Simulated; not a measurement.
# Cu2Se2, PBE: a self-consistent calculation at fixed positions

Program: an electronic-structure code (development build), plane waves with its own PAW datasets. The cell is a known structure type with other elements put in, at an estimated volume. It was generated, and needn't be a real material.

## Input

Lengths are in Å, energies in eV and positions fractional. Keys for the starting density, mixing and convergence are left out.

```yaml
crystal:
  lattice:
    - [2.85827613, 2.85827613, 0.0]
    - [-2.85827613, 2.85827613, 0.0]
    - [0.0, 0.0, 5.71655226]
  atoms:
    - { symbol: Cu, position: [0.0, 0.0, 0.0], spin: 1.0 }
    - { symbol: Cu, position: [0.5, 0.5, 0.5], spin: 1.0 }
    - { symbol: Se, position: [0.5, 0.0, 0.25] }
    - { symbol: Se, position: [0.0, 0.5, 0.75] }
kpoints:
  mp_grid: { grid: [5, 5, 3], shift: [0.5, 0.5, 0.5] }
magnetization:
  spin_polarized: true
scf:
  occupations: { method: fermi_dirac }
hamiltonian:
  pseudopotentials: { kind: paw }
  xc: pbe
basis:
  ecutwfc: 420
```

## Result

- Free energy: -24188.8467 eV per cell, -6047.2117 eV per atom (its zero depends on the PAW datasets)
- Energy extrapolated to zero smearing: -24188.7768 eV per cell
- Valence electrons: 70
- k-points at the start of the run: 12
- Spin: collinear, with every site's spin moment under 0.01 μB

Electrons near each atom are the smooth valence density's integral over a sphere (radii in Å: Cu 1.40, Se 1.40). The spheres may overlap, only waves up to 11 Å⁻¹ are summed, and the values aren't ionic charges.

| Atom | Electrons |
|---|---|
| Cu 1 | 18.41 |
| Cu 2 | 18.41 |
| Se 3 | 14.95 |
| Se 4 | 14.95 |

Long-wave Fourier components of the smooth valence density, as the integral over the cell of the density times exp(-iG·r), in electrons:

| h k l | d, Å | Re | Im |
|---|---|---|---|
| 0 1 1 | 3.300 | 30.2 | -23.0 |
| 0 1 -1 | 3.300 | 30.2 | 23.0 |
| 1 0 1 | 3.300 | 30.2 | 23.0 |
| 1 0 -1 | 3.300 | 30.2 | -23.0 |
| 0 0 2 | 2.858 | 7.37 | 0.00 |
| 1 1 0 | 2.858 | 7.38 | 0.00 |
| 1 -1 0 | 2.858 | 7.38 | 0.00 |
| 0 2 0 | 2.021 | 38.6 | 0.00 |
| 1 1 2 | 2.021 | 38.6 | 0.00 |
| 1 1 -2 | 2.021 | 38.6 | 0.00 |
| 1 -1 2 | 2.021 | 38.6 | 0.00 |
| 1 -1 -2 | 2.021 | 38.6 | 0.00 |
| 2 0 0 | 2.021 | 38.6 | 0.00 |
| 0 1 3 | 1.724 | 20.0 | 13.2 |

This state isn't known to be the ground state.
